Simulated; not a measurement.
# SbBa2O6Nd, PBE: a self-consistent calculation at fixed positions

Program: an electronic-structure code (development build), plane waves with its own PAW datasets. The cell matches entry 1535906 of the Crystallography Open Database, at 1.021 times its volume per atom.

## Input

Lengths are in Å, energies in eV and positions fractional. Keys for the starting density, mixing and convergence are left out.

```yaml
crystal:
  lattice:
    - [0.0, 4.301779, 4.301779]
    - [4.301779, 0.0, 4.301779]
    - [4.301779, 4.301779, 0.0]
  atoms:
    - { symbol: Sb, position: [0.0, 0.0, 0.0] }
    - { symbol: Ba, position: [0.25, 0.25, 0.25] }
    - { symbol: Ba, position: [0.75, 0.75, 0.75] }
    - { symbol: O, position: [0.765, 0.235, 0.235] }
    - { symbol: O, position: [0.235, 0.765, 0.235] }
    - { symbol: O, position: [0.235, 0.765, 0.765] }
    - { symbol: O, position: [0.765, 0.235, 0.765] }
    - { symbol: O, position: [0.235, 0.235, 0.765] }
    - { symbol: O, position: [0.765, 0.765, 0.235] }
    - { symbol: Nd, position: [0.5, 0.5, 0.5] }
kpoints:
  mp_grid: { grid: [4, 4, 4], shift: [0.0, 0.0, 0.0] }
magnetization:
  spin_polarized: false
scf:
  occupations: { method: fermi_dirac }
  lower_state_search: "off"
hamiltonian:
  pseudopotentials: { kind: paw }
  xc: pbe
basis:
  ecutwfc: 420
```

## Result

- Free energy: -29128.4425 eV per cell, -2912.8443 eV per atom (its zero depends on the PAW datasets)
- Energy extrapolated to zero smearing: -29128.1392 eV per cell
- Valence electrons: 85
- k-points at the start of the run: 8
- Spin: not polarised

Electrons near each atom are the smooth valence density's integral over a sphere (radii in Å: Sb 1.40, Ba 1.40, O 0.95, Nd 1.40). The spheres may overlap, only waves up to 11 Å⁻¹ are summed, and the values aren't ionic charges.

| Atom | Electrons |
|---|---|
| Sb 1 | 13.77 |
| Ba 2 | 7.33 |
| Ba 3 | 7.33 |
| O 4 | 5.69 |
| O 5 | 5.69 |
| O 6 | 5.69 |
| O 7 | 5.69 |
| O 8 | 5.69 |
| O 9 | 5.69 |
| Nd 10 | 11.78 |

Long-wave Fourier components of the smooth valence density, as its integral over the cell times exp(-iG·r), in electrons:

| h k l | d, Å | Re | Im |
|---|---|---|---|
| 0 0 1 | 4.967 | 4.67 | 0.00 |
| 0 1 0 | 4.967 | 4.67 | 0.00 |
| 1 0 0 | 4.967 | 4.67 | 0.00 |
| 1 1 1 | 4.967 | 4.67 | 0.00 |
| 0 1 1 | 4.302 | 19.9 | 0.00 |
| 1 0 1 | 4.302 | 19.9 | 0.00 |
| 1 1 0 | 4.302 | 19.9 | 0.00 |
| 0 1 -1 | 3.042 | 13.6 | 0.00 |
| 1 0 -1 | 3.042 | 13.6 | 0.00 |
| 1 1 2 | 3.042 | 13.6 | 0.00 |
| 1 2 1 | 3.042 | 13.6 | 0.00 |
| 1 -1 0 | 3.042 | 13.6 | 0.00 |
| 2 1 1 | 3.042 | 13.6 | 0.00 |
| 0 1 2 | 2.594 | 1.61 | 0.00 |

This state isn't known to be the ground state.
